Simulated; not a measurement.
# Sn2Rb4Au7, PBE: a self-consistent calculation at fixed positions

Program: an electronic-structure code (development build), plane waves with its own PAW datasets. The cell is strained, with displaced atoms. It was generated, and needn't be a real material.

## Input

Lengths are in Å, energies in eV and positions fractional. Keys for the starting density, mixing and convergence are left out.

```yaml
crystal:
  lattice:
    - [6.998185, 0.002295, 0.000134]
    - [-3.497105, 6.058054, 0.010245]
    - [-3.498239, 2.035563, 9.801669]
  atoms:
    - { symbol: Sn, position: [0.483418, 0.562638, 0.36375] }
    - { symbol: Sn, position: [0.537553, 0.464169, 0.638038] }
    - { symbol: Rb, position: [0.820148, 0.195454, 0.44695] }
    - { symbol: Rb, position: [0.16586, 0.780443, 0.558405] }
    - { symbol: Au, position: [0.990479, 0.013745, 0.993071] }
    - { symbol: Au, position: [0.794275, 0.197299, 0.778438] }
    - { symbol: Au, position: [0.759567, 0.8075, 0.7819] }
    - { symbol: Au, position: [0.175288, 0.188587, 0.771628] }
    - { symbol: Au, position: [0.229016, 0.780157, 0.239398] }
    - { symbol: Au, position: [0.773866, 0.783378, 0.227734] }
    - { symbol: Au, position: [0.229954, 0.212772, 0.220748] }
    - { symbol: Rb, position: [0.700914, 0.32581, 0.040259] }
    - { symbol: Rb, position: [0.322057, 0.676645, 0.966565] }
kpoints:
  mp_grid: { grid: [3, 3, 2], shift: [0.5, 0.5, 0.0] }
magnetization:
  spin_polarized: false
scf:
  occupations: { method: fermi_dirac }
  lower_state_search: "off"
hamiltonian:
  pseudopotentials: { kind: paw }
  xc: pbe
basis:
  ecutwfc: 420
```

## Result

- Free energy: -117166.3893 eV per cell, -9012.7992 eV per atom (its zero depends on the PAW datasets)
- Energy extrapolated to zero smearing: -117166.3357 eV per cell
- Valence electrons: 197
- k-points at the start of the run: 10
- Spin: not polarised

Electrons near each atom are the smooth valence density's integral over a sphere (radii in Å: Sn 1.40, Rb 1.40, Au 1.40). The spheres may overlap, only waves up to 11 Å⁻¹ are summed, and the values aren't ionic charges.

| Atom | Electrons |
|---|---|
| Sn 1 | 12.47 |
| Sn 2 | 12.26 |
| Rb 3 | 7.45 |
| Rb 4 | 7.44 |
| Au 5 | 17.90 |
| Au 6 | 17.92 |
| Au 7 | 17.89 |
| Au 8 | 17.85 |
| Au 9 | 17.77 |
| Au 10 | 17.87 |
| Au 11 | 17.76 |
| Rb 12 | 7.45 |
| Rb 13 | 7.46 |

Long-wave Fourier components of the smooth valence density, as its integral over the cell times exp(-iG·r), in electrons:

| h k l | d, Å | Re | Im |
|---|---|---|---|
| 0 0 1 | 9.798 | 17.9 | 0.51 |
| 1 0 0 | 5.939 | 14.4 | 4.39 |
| 1 -1 -1 | 5.936 | 23.1 | 2.09 |
| 0 1 0 | 5.930 | 19.3 | 1.63 |
| 0 1 1 | 5.609 | 55.5 | 2.78 |
| 1 0 -1 | 5.601 | 52.6 | -4.88 |
| 1 -1 0 | 5.598 | 53.8 | 13.3 |
| 0 0 2 | 4.899 | -56.5 | 4.33 |
| 1 0 1 | 4.680 | -5.70 | 8.85 |
| 1 -1 -2 | 4.679 | -7.26 | -4.65 |
| 0 1 -1 | 4.667 | -3.87 | -10.3 |
| 0 1 2 | 4.227 | -7.86 | 2.64 |
| 1 0 -2 | 4.217 | 9.99 | -1.30 |
| 1 -1 1 | 4.216 | -1.66 | 6.48 |

This state isn't known to be the ground state.
